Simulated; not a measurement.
# O3PbTi, a composed functional: a self-consistent calculation at fixed positions

Program: an electronic-structure code (development build), plane waves with its own PAW datasets. The cell is strained, with displaced atoms. It was generated, and needn't be a real material.

## Input

Lengths are in Å, energies in eV and positions fractional. Keys for the starting density, mixing and convergence are left out.

```yaml
crystal:
  lattice:
    - [4.01171612, -0.0131897, 0.00019686]
    - [-0.0131897, 3.8673433, -0.0180346]
    - [0.0002085, -0.01910127, 4.0036289]
  atoms:
    - { symbol: O, position: [0.52478311, 0.00592674, 0.63281259] }
    - { symbol: O, position: [0.02544311, 0.48877403, 0.60952697] }
    - { symbol: O, position: [0.4663069, 0.51773226, 0.1403052] }
    - { symbol: Pb, position: [0.99655462, 0.97707541, 0.99927239] }
    - { symbol: Ti, position: [0.50769886, 0.53345165, 0.52943995], spin: 1.0 }
kpoints:
  mp_grid: { grid: [3, 3, 3], shift: [0, 0, 0] }
magnetization:
  spin_polarized: true
scf:
  occupations: { method: gaussian, width: 0.0627 }
hamiltonian:
  pseudopotentials: { kind: paw }
  xc: { exchange: pbe, correlation: pbe, exx: { coeff: 0.446 } }
basis:
  ecutwfc: 420
```

## Result

The hybrid ran on the mesh above. Its free energy and density were then corrected to a 5×5×5 mesh, by adding the change that a PBE run showed between the two meshes.

- Free energy: -16111.9640 eV per cell, -3222.3928 eV per atom (its zero depends on the PAW datasets)
- Valence electrons: 44
- k-points at the start of the run: 14
- Spin: collinear, with every site's spin moment under 0.01 μB

Electrons near each atom are the smooth valence density's integral over a sphere (radii in Å: O 0.95, Pb 1.40, Ti 1.40). The spheres may overlap, only waves up to 11 Å⁻¹ are summed, and the values aren't ionic charges.

| Atom | Electrons |
|---|---|
| O 1 | 5.81 |
| O 2 | 5.77 |
| O 3 | 5.96 |
| Pb 4 | 11.82 |
| Ti 5 | 12.72 |

Long-wave Fourier components of the smooth valence density, as the integral over the cell of the density times exp(-iG·r), in electrons:

| h k l | d, Å | Re | Im |
|---|---|---|---|
| 1 0 0 | 4.012 | -4.17 | -0.52 |
| 0 0 1 | 4.003 | -3.26 | 4.71 |
| 0 1 0 | 3.867 | -4.15 | 3.09 |
| 1 0 1 | 2.834 | 9.72 | 0.93 |
| 1 0 -1 | 2.834 | 11.4 | -2.26 |
| 0 1 -1 | 2.795 | 10.6 | -2.33 |
| 1 -1 0 | 2.793 | 9.05 | 3.17 |
| 1 1 0 | 2.775 | 8.95 | 1.06 |
| 0 1 1 | 2.768 | 11.3 | 2.81 |
| 1 -1 1 | 2.298 | 7.18 | -8.42 |
| 1 1 -1 | 2.288 | 7.66 | 8.60 |
| 1 -1 -1 | 2.284 | 7.38 | 4.86 |
| 1 1 1 | 2.273 | 7.24 | -4.97 |
| 2 0 0 | 2.006 | 17.8 | -0.93 |

This state isn't known to be the ground state. A hybrid can settle in a wrong state on a partly filled d or f shell, so these values are doubtful.
